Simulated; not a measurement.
# O8S4Sc8, a composed functional: a self-consistent calculation at fixed positions

Program: an electronic-structure code (development build), plane waves with its own PAW datasets. The cell is disordered. It was generated, and needn't be a real material.

## Input

Lengths are in Å, energies in eV and positions fractional. Keys for the starting density, mixing and convergence are left out.

```yaml
crystal:
  lattice:
    - [8.043632, 0.510824, 0.903278]
    - [0.069181, 6.858936, 0.103083]
    - [1.047366, -0.521511, 5.679113]
  atoms:
    - { symbol: O, position: [0.009342, 0.723608, 0.388584] }
    - { symbol: O, position: [0.642004, 0.674541, 0.133012] }
    - { symbol: O, position: [0.476975, 0.845822, 0.113732] }
    - { symbol: O, position: [0.933173, 0.553866, 0.214086] }
    - { symbol: O, position: [0.719859, 0.493281, 0.283228] }
    - { symbol: O, position: [0.84459, 0.425856, 0.471503] }
    - { symbol: O, position: [0.107634, 0.679574, 0.61222] }
    - { symbol: O, position: [0.027088, 0.06294, 0.764463] }
    - { symbol: S, position: [0.245035, 0.914804, 0.77807] }
    - { symbol: S, position: [0.801969, 0.138423, 0.547099] }
    - { symbol: S, position: [0.10445, 0.669725, 0.953894] }
    - { symbol: S, position: [0.880413, 0.865777, 0.195869] }
    - { symbol: Sc, position: [0.465556, 0.165056, 0.971313] }
    - { symbol: Sc, position: [0.258788, 0.242422, 0.553054] }
    - { symbol: Sc, position: [0.071736, 0.165572, 0.166575] }
    - { symbol: Sc, position: [0.548357, 0.529451, 0.700609] }
    - { symbol: Sc, position: [0.558574, 0.921547, 0.476779] }
    - { symbol: Sc, position: [0.875998, 0.388337, 0.867507] }
    - { symbol: Sc, position: [0.803896, 0.818892, 0.780055] }
    - { symbol: Sc, position: [0.308561, 0.575063, 0.221834] }
kpoints:
  mp_grid: { grid: [3, 3, 3], shift: [0.0, 0.0, 0.5] }
magnetization:
  spin_polarized: false
scf:
  occupations: { method: fermi_dirac }
  lower_state_search: "off"
hamiltonian:
  pseudopotentials: { kind: paw }
  xc: { exchange: rpbe, correlation: lyp }
basis:
  ecutwfc: 420
```

## Result

- Free energy: -25298.3435 eV per cell, -1264.9172 eV per atom (its zero depends on the PAW datasets)
- Energy extrapolated to zero smearing: -25298.0810 eV per cell
- Valence electrons: 160
- k-points at the start of the run: 14
- Spin: not polarised

Electrons near each atom are the smooth valence density's integral over a sphere (radii in Å: O 0.95, S 1.32, Sc 1.40). The spheres may overlap, only waves up to 11 Å⁻¹ are summed, and the values aren't ionic charges.

| Atom | Electrons |
|---|---|
| O 1 | 5.58 |
| O 2 | 5.53 |
| O 3 | 5.54 |
| O 4 | 5.59 |
| O 5 | 5.51 |
| O 6 | 5.57 |
| O 7 | 5.56 |
| O 8 | 5.58 |
| S 9 | 5.53 |
| S 10 | 5.46 |
| S 11 | 5.68 |
| S 12 | 5.62 |
| Sc 13 | 9.50 |
| Sc 14 | 9.53 |
| Sc 15 | 9.51 |
| Sc 16 | 9.49 |
| Sc 17 | 9.61 |
| Sc 18 | 9.53 |
| Sc 19 | 9.52 |
| Sc 20 | 9.44 |

Long-wave Fourier components of the smooth valence density, as the integral over the cell of the density times exp(-iG·r), in electrons:

| h k l | d, Å | Re | Im |
|---|---|---|---|
| 1 0 0 | 7.741 | 10.5 | 8.78 |
| 0 1 0 | 6.808 | -7.41 | 11.2 |
| 0 0 1 | 5.535 | -0.48 | -0.20 |
| 1 1 0 | 5.385 | -12.6 | -10.5 |
| 1 0 1 | 5.284 | -3.26 | -1.96 |
| 1 -1 0 | 4.877 | 4.26 | -5.20 |
| 0 1 -1 | 4.519 | -6.27 | -9.43 |
| 1 -1 1 | 4.228 | 9.53 | 2.58 |
| 1 1 1 | 4.122 | -2.14 | 2.35 |
| 0 1 1 | 4.101 | 8.70 | 10.4 |
| 1 0 -1 | 3.989 | 0.08 | -1.91 |
| 2 0 0 | 3.870 | 10.3 | 4.33 |
| 2 0 1 | 3.718 | 12.2 | 3.88 |
| 1 1 -1 | 3.642 | 4.59 | -12.4 |

This state isn't known to be the ground state.
